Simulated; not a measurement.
# K2ScF6Na, PBE: a self-consistent calculation at fixed positions

Program: an electronic-structure code (development build), plane waves with its own PAW datasets. The cell is strained, with displaced atoms. It was generated, and needn't be a real material.

## Input

Lengths are in Å, energies in eV and positions fractional. Keys for the starting density, mixing and convergence are left out.

```yaml
crystal:
  lattice:
    - [0.055468, 4.415121, 4.309096]
    - [4.368932, 0.084661, 4.279904]
    - [4.411064, 4.42806, 0.042528]
  atoms:
    - { symbol: K, position: [0.242275, 0.250918, 0.257252] }
    - { symbol: K, position: [0.74673, 0.757571, 0.757911] }
    - { symbol: Sc, position: [0.997292, 0.999194, 0.99312] }
    - { symbol: F, position: [0.767845, 0.240415, 0.22883] }
    - { symbol: F, position: [0.236989, 0.768765, 0.231002] }
    - { symbol: F, position: [0.231155, 0.767139, 0.765862] }
    - { symbol: F, position: [0.762573, 0.229467, 0.777183] }
    - { symbol: F, position: [0.240428, 0.234318, 0.760755] }
    - { symbol: F, position: [0.764909, 0.755811, 0.237331] }
    - { symbol: Na, position: [0.505031, 0.489506, 0.504666] }
kpoints:
  mp_grid: { grid: [4, 4, 4], shift: [0.5, 0.5, 0.0] }
magnetization:
  spin_polarized: false
scf:
  occupations: { method: fermi_dirac }
  lower_state_search: "off"
hamiltonian:
  pseudopotentials: { kind: paw }
  xc: pbe
basis:
  ecutwfc: 420
```

## Result

- Free energy: -11564.3466 eV per cell, -1156.4347 eV per atom (its zero depends on the PAW datasets)
- Energy extrapolated to zero smearing: -11564.3466 eV per cell
- Valence electrons: 80
- k-points at the start of the run: 32
- Spin: not polarised

Electrons near each atom are the smooth valence density's integral over a sphere (radii in Å: K 1.40, Sc 1.40, F 0.96, Na 1.40). The spheres may overlap, only waves up to 11 Å⁻¹ are summed, and the values aren't ionic charges.

| Atom | Electrons |
|---|---|
| K 1 | 7.79 |
| K 2 | 7.79 |
| Sc 3 | 10.13 |
| F 4 | 6.71 |
| F 5 | 6.70 |
| F 6 | 6.72 |
| F 7 | 6.72 |
| F 8 | 6.71 |
| F 9 | 6.72 |
| Na 10 | 8.42 |

Long-wave Fourier components of the smooth valence density, as its integral over the cell times exp(-iG·r), in electrons:

| h k l | d, Å | Re | Im |
|---|---|---|---|
| 1 1 1 | 5.078 | 3.53 | 0.47 |
| 0 0 1 | 5.012 | 5.07 | 0.53 |
| 1 0 0 | 4.994 | 4.41 | 0.36 |
| 0 1 0 | 4.949 | 4.53 | -0.45 |
| 1 0 1 | 4.378 | 15.5 | 0.61 |
| 0 1 1 | 4.361 | 15.5 | 1.93 |
| 1 1 0 | 4.273 | 15.2 | -0.03 |
| 1 1 2 | 3.125 | 12.8 | 0.27 |
| 2 1 1 | 3.083 | 12.5 | 0.44 |
| 1 2 1 | 3.057 | 12.3 | -0.17 |
| 1 -1 0 | 3.056 | 12.5 | -0.74 |
| 1 0 -1 | 3.048 | 12.5 | 1.36 |
| 0 1 -1 | 3.033 | 12.5 | -0.46 |
| 2 1 2 | 2.662 | -1.92 | 1.21 |

This state isn't known to be the ground state.
